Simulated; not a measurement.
# P2Sr2Ag2, Hartree-Fock: a self-consistent calculation at fixed positions

Program: an electronic-structure code (development build), plane waves with its own PAW datasets. The cell matches entry 7209350 of the Crystallography Open Database, at 1.016 times its volume per atom.

## Input

Lengths are in Å, energies in eV and positions fractional. Keys for the starting density, mixing and convergence are left out.

```yaml
crystal:
  lattice:
    - [4.432224, 0.0, 0.0]
    - [-2.216112, 3.838423, 0.0]
    - [0.0, 0.0, 8.273351]
  atoms:
    - { symbol: P, position: [0.3333, 0.6667, 0.25] }
    - { symbol: P, position: [0.6666, 0.3333, 0.75] }
    - { symbol: Sr, position: [0.0, 0.0, 0.0] }
    - { symbol: Sr, position: [0.0, 0.0, 0.5] }
    - { symbol: Ag, position: [0.3333, 0.6667, 0.75] }
    - { symbol: Ag, position: [0.6666, 0.3333, 0.25] }
kpoints:
  mp_grid: { grid: [3, 3, 1], shift: [0, 0, 0] }
magnetization:
  spin_polarized: false
scf:
  occupations: { method: fermi_dirac }
hamiltonian:
  pseudopotentials: { kind: paw }
  xc: hf
basis:
  ecutwfc: 420
```

## Result

The hybrid ran on the mesh above. Its free energy and density were then corrected to a 5×5×2 mesh, by adding the change that a PBE run showed between the two meshes.

- Free energy: -23561.7054 eV per cell, -3926.9509 eV per atom (its zero depends on the PAW datasets)
- Valence electrons: 68
- k-points at the start of the run: 4
- Spin: not polarised

Electrons near each atom are the smooth valence density's integral over a sphere (radii in Å: P 1.39, Sr 1.40, Ag 1.40). The spheres may overlap, only waves up to 11 Å⁻¹ are summed, and the values aren't ionic charges.

| Atom | Electrons |
|---|---|
| P 1 | 4.62 |
| P 2 | 4.62 |
| Sr 3 | 7.96 |
| Sr 4 | 7.96 |
| Ag 5 | 18.26 |
| Ag 6 | 18.26 |

Long-wave Fourier components of the smooth valence density, as its integral over the cell times exp(-iG·r), in electrons:

| h k l | d, Å | Re | Im |
|---|---|---|---|
| 0 0 2 | 4.137 | -24.2 | 0.00 |
| 0 1 0 | 3.838 | -5.86 | 0.00 |
| 1 0 0 | 3.838 | -5.87 | -0.01 |
| 1 -1 0 | 3.838 | -5.87 | -0.01 |
| 0 1 1 | 3.482 | -19.9 | 0.00 |
| 0 1 -1 | 3.482 | 19.9 | 0.00 |
| 1 0 1 | 3.482 | 19.9 | 0.01 |
| 1 0 -1 | 3.482 | -19.9 | -0.01 |
| 1 -1 1 | 3.482 | -19.9 | -0.01 |
| 1 -1 -1 | 3.482 | 19.9 | 0.01 |
| 0 1 2 | 2.814 | 22.2 | 0.00 |
| 0 1 -2 | 2.814 | 22.2 | 0.00 |
| 1 0 2 | 2.814 | 22.2 | 0.00 |
| 1 0 -2 | 2.814 | 22.2 | 0.00 |

This state isn't known to be the ground state.
